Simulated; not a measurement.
# N2OBH5, r2SCAN: a self-consistent calculation at fixed positions

Program: an electronic-structure code (development build), plane waves with its own PAW datasets. The system is an isolated atom, molecule or cluster in a periodic box.

## Input

Lengths are in Å, energies in eV and positions fractional. Keys for the starting density, mixing and convergence are left out.

```yaml
crystal:
  lattice:
    - [14.025878, 0.0, 0.0]
    - [0.0, 14.369534, 0.0]
    - [0.0, 0.0, 14.220081]
  atoms:
    - { symbol: "N", position: [0.503770508, 0.483374692, 0.589618896] }
    - { symbol: "N", position: [0.455368976, 0.404882131, 0.555867698] }
    - { symbol: O, position: [0.584831291, 0.494738565, 0.539511204] }
    - { symbol: B, position: [0.5623707, 0.536619669, 0.444523044] }
    - { symbol: H, position: [0.461116226, 0.539113792, 0.578225426] }
    - { symbol: H, position: [0.401921338, 0.39230915, 0.603567683] }
    - { symbol: H, position: [0.423641616, 0.422200778, 0.497213033] }
    - { symbol: H, position: [0.510661215, 0.500347561, 0.396432317] }
    - { symbol: H, position: [0.598078662, 0.60769085, 0.42385597] }
kpoints:
  mp_grid: { grid: [1, 1, 1], shift: [0.0, 0.0, 0.0] }
magnetization:
  spin_polarized: false
scf:
  occupations: { method: fermi_dirac, width: 0.018 }
  lower_state_search: "off"
hamiltonian:
  pseudopotentials: { kind: paw }
  xc: r2scan
basis:
  ecutwfc: 500
```

## Result

- Free energy: -1571.2155 eV per cell, -174.5795 eV per atom (its zero depends on the PAW datasets)
- Energy extrapolated to zero smearing: -1571.2155 eV per cell
- Valence electrons: 24
- k-points at the start of the run: 1
- Spin: not polarised

Electrons near each atom are the smooth valence density's integral over a sphere (radii in Å: N 1.02, O 0.95, B 1.15, H 0.66). The spheres may overlap, only waves up to 11 Å⁻¹ are summed, and the values aren't ionic charges.

| Atom | Electrons |
|---|---|
| N 1 | 5.74 |
| N 2 | 5.60 |
| O 3 | 5.97 |
| B 4 | 3.48 |
| H 5 | 1.01 |
| H 6 | 0.95 |
| H 7 | 1.06 |
| H 8 | 0.86 |
| H 9 | 0.82 |

Long-wave Fourier components of the smooth valence density, as its integral over the cell times exp(-iG·r), in electrons:

| h k l | d, Å | Re | Im |
|---|---|---|---|
| 0 1 0 | 14.370 | -21.9 | -3.12 |
| 0 0 1 | 14.220 | -21.4 | 4.86 |
| 1 0 0 | 14.026 | -21.8 | 2.47 |
| 0 1 1 | 10.107 | 21.6 | -1.63 |
| 0 1 -1 | 10.107 | 17.6 | 7.32 |
| 1 1 0 | 10.037 | 18.2 | 0.32 |
| 1 -1 0 | 10.037 | 21.6 | -5.61 |
| 1 0 1 | 9.986 | 20.0 | -6.91 |
| 1 0 -1 | 9.986 | 18.8 | 2.20 |
| 1 1 1 | 8.200 | -18.5 | 3.85 |
| 1 1 -1 | 8.200 | -14.0 | -4.24 |
| 1 -1 1 | 8.200 | -17.8 | 9.53 |
| 1 -1 -1 | 8.200 | -20.7 | 0.90 |
| 0 2 0 | 7.185 | 16.8 | 4.90 |

This state isn't known to be the ground state.
